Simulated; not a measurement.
# O4Mn2, r2SCAN +U: a self-consistent calculation at fixed positions

Program: an electronic-structure code (development build), plane waves with its own PAW datasets. The cell is a known structure type with other elements put in, at an estimated volume. It was generated, and needn't be a real material.

## Input

Lengths are in Å, energies in eV and positions fractional. Keys for the starting density, mixing and convergence are left out.

```yaml
crystal:
  lattice:
    - [4.228076, 0.0, 0.0]
    - [0.0, 4.228076, 0.0]
    - [0.0, 0.0, 2.844792]
  atoms:
    - { symbol: O, position: [0.3057, 0.3057, 0.0] }
    - { symbol: O, position: [0.1943, 0.8057, 0.5] }
    - { symbol: O, position: [0.6943, 0.6943, 0.0] }
    - { symbol: O, position: [0.8057, 0.1943, 0.5] }
    - { symbol: Mn, position: [0.0, 0.0, 0.0], spin: 4.5 }
    - { symbol: Mn, position: [0.5, 0.5, 0.5], spin: 4.5 }
kpoints:
  mp_grid: { grid: [4, 4, 6], shift: [0.0, 0.0, 0.0] }
magnetization:
  spin_polarized: true
scf:
  occupations: { method: methfessel_paxton, width: 0.0152 }
  lower_state_search: full
hamiltonian:
  pseudopotentials: { kind: paw }
  xc: r2scan
  hubbard:
    projectors: all-electron-ortho-atomic
    sites:
      - { species: Mn, l: d, u_eff: 5.64 }
      - { species: O, l: p, u_eff: 0.0 }
    v: [{ species: [Mn, O], l: [d, p], v: 0.63, r_cut: 2.193 }]
basis:
  ecutwfc: 500
```

## Result

- Free energy: -10077.5190 eV per cell, -1679.5865 eV per atom (its zero depends on the PAW datasets)
- Energy extrapolated to zero smearing: -10077.5190 eV per cell
- Valence electrons: 54
- k-points at the start of the run: 52 (the crystal's symmetry wasn't imposed)
- Spin: collinear
- Total spin moment of the cell: about 0.0 μB

Electrons near each atom are the smooth valence density's integral over a sphere (radii in Å: O 0.95, Mn 1.40). The spheres may overlap, only waves up to 11 Å⁻¹ are summed, and the values aren't ionic charges. The spin moments are the program's own, from other spheres that don't overlap.

| Atom | Electrons | Spin moment, μB |
|---|---|---|
| O 1 | 5.89 | 0.00 |
| O 2 | 5.89 | 0.00 |
| O 3 | 5.89 | 0.00 |
| O 4 | 5.89 | 0.00 |
| Mn 5 | 16.50 | -2.57 |
| Mn 6 | 16.50 | 2.57 |

Long-wave Fourier components of the smooth valence density, as its integral over the cell times exp(-iG·r), in electrons:

| h k l | d, Å | Re | Im |
|---|---|---|---|
| 1 1 0 | 2.990 | 22.2 | 0.00 |
| 1 -1 0 | 2.990 | 22.2 | 0.00 |
| 0 1 1 | 2.360 | 12.1 | 0.00 |
| 0 1 -1 | 2.360 | 12.1 | 0.00 |
| 1 0 1 | 2.360 | 12.1 | 0.00 |
| 1 0 -1 | 2.360 | 12.1 | 0.00 |
| 0 2 0 | 2.114 | 5.67 | 0.00 |
| 2 0 0 | 2.114 | 5.67 | 0.00 |
| 1 1 1 | 2.061 | -11.3 | 0.00 |
| 1 1 -1 | 2.061 | -11.3 | 0.00 |
| 1 -1 1 | 2.061 | 11.3 | 0.00 |
| 1 -1 -1 | 2.061 | 11.3 | 0.00 |
| 1 2 0 | 1.891 | 6.88 | 0.00 |
| 1 -2 0 | 1.891 | -6.88 | 0.00 |

This state isn't known to be the ground state.
